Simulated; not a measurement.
# F4Re4, PBE: a self-consistent calculation at fixed positions

Program: an electronic-structure code (development build), plane waves with its own PAW datasets. The cell is a known structure type with other elements put in, at an estimated volume. It was generated, and needn't be a real material.

## Input

Lengths are in Å, energies in eV and positions fractional. Keys for the starting density, mixing and convergence are left out.

```yaml
crystal:
  lattice:
    - [5.12965173, 0.0, 0.0]
    - [0.0, 4.7804579, 0.0]
    - [0.0, 0.0, 4.14056101]
  atoms:
    - { symbol: F, position: [0.868, 0.082, 0.25] }
    - { symbol: F, position: [0.132, 0.918, 0.75] }
    - { symbol: F, position: [0.868, 0.418, 0.75] }
    - { symbol: F, position: [0.132, 0.582, 0.25] }
    - { symbol: Re, position: [0.231, 0.014, 0.25], spin: 2, spin_axis: [0.0, 0.0, 1.0] }
    - { symbol: Re, position: [0.769, 0.986, 0.75], spin: -2, spin_axis: [0.0, 0.0, 1.0] }
    - { symbol: Re, position: [0.231, 0.486, 0.75], spin: 2, spin_axis: [0.0, 0.0, 1.0] }
    - { symbol: Re, position: [0.769, 0.514, 0.25], spin: -2, spin_axis: [0.0, 0.0, 1.0] }
kpoints:
  mp_grid: { grid: [4, 4, 4], shift: [0.5, 0.0, 0.5] }
magnetization:
  noncollinear: true
  spin_orbit: false
scf:
  occupations: { method: gaussian, width: 0.0884 }
hamiltonian:
  pseudopotentials: { kind: paw }
  xc: pbe
basis:
  ecutwfc: 420
```

## Result

- Free energy: -46681.1679 eV per cell, -5835.1460 eV per atom (its zero depends on the PAW datasets)
- Energy extrapolated to zero smearing: -46681.1497 eV per cell
- Valence electrons: 88
- k-points at the start of the run: 12
- Spin: spinor wavefunctions, with every site's spin moment under 0.01 μB

Electrons near each atom are the smooth valence density's integral over a sphere (radii in Å: F 0.96, Re 1.40). The spheres may overlap, only waves up to 11 Å⁻¹ are summed, and the values aren't ionic charges.

| Atom | Electrons |
|---|---|
| F 1 | 6.89 |
| F 2 | 6.89 |
| F 3 | 6.89 |
| F 4 | 6.89 |
| Re 5 | 13.69 |
| Re 6 | 13.69 |
| Re 7 | 13.69 |
| Re 8 | 13.69 |

Long-wave Fourier components of the smooth valence density, as its integral over the cell times exp(-iG·r), in electrons:

| h k l | d, Å | Re | Im |
|---|---|---|---|
| 1 0 0 | 5.130 | 22.3 | 0.00 |
| 1 1 0 | 3.497 | 4.55 | 0.00 |
| 1 -1 0 | 3.497 | -4.55 | 0.00 |
| 1 1 1 | 2.672 | -15.6 | 0.00 |
| 1 1 -1 | 2.672 | 15.6 | 0.00 |
| 1 -1 1 | 2.672 | -15.6 | 0.00 |
| 1 -1 -1 | 2.672 | 15.6 | 0.00 |
| 2 0 0 | 2.565 | -28.1 | 0.00 |
| 0 2 0 | 2.390 | 33.2 | 0.00 |
| 2 1 0 | 2.260 | 7.93 | 0.00 |
| 2 -1 0 | 2.260 | -7.93 | 0.00 |
| 1 2 0 | 2.167 | 8.59 | 0.00 |
| 1 -2 0 | 2.167 | 8.59 | 0.00 |
| 0 0 2 | 2.070 | -35.8 | 0.00 |

This state isn't known to be the ground state.
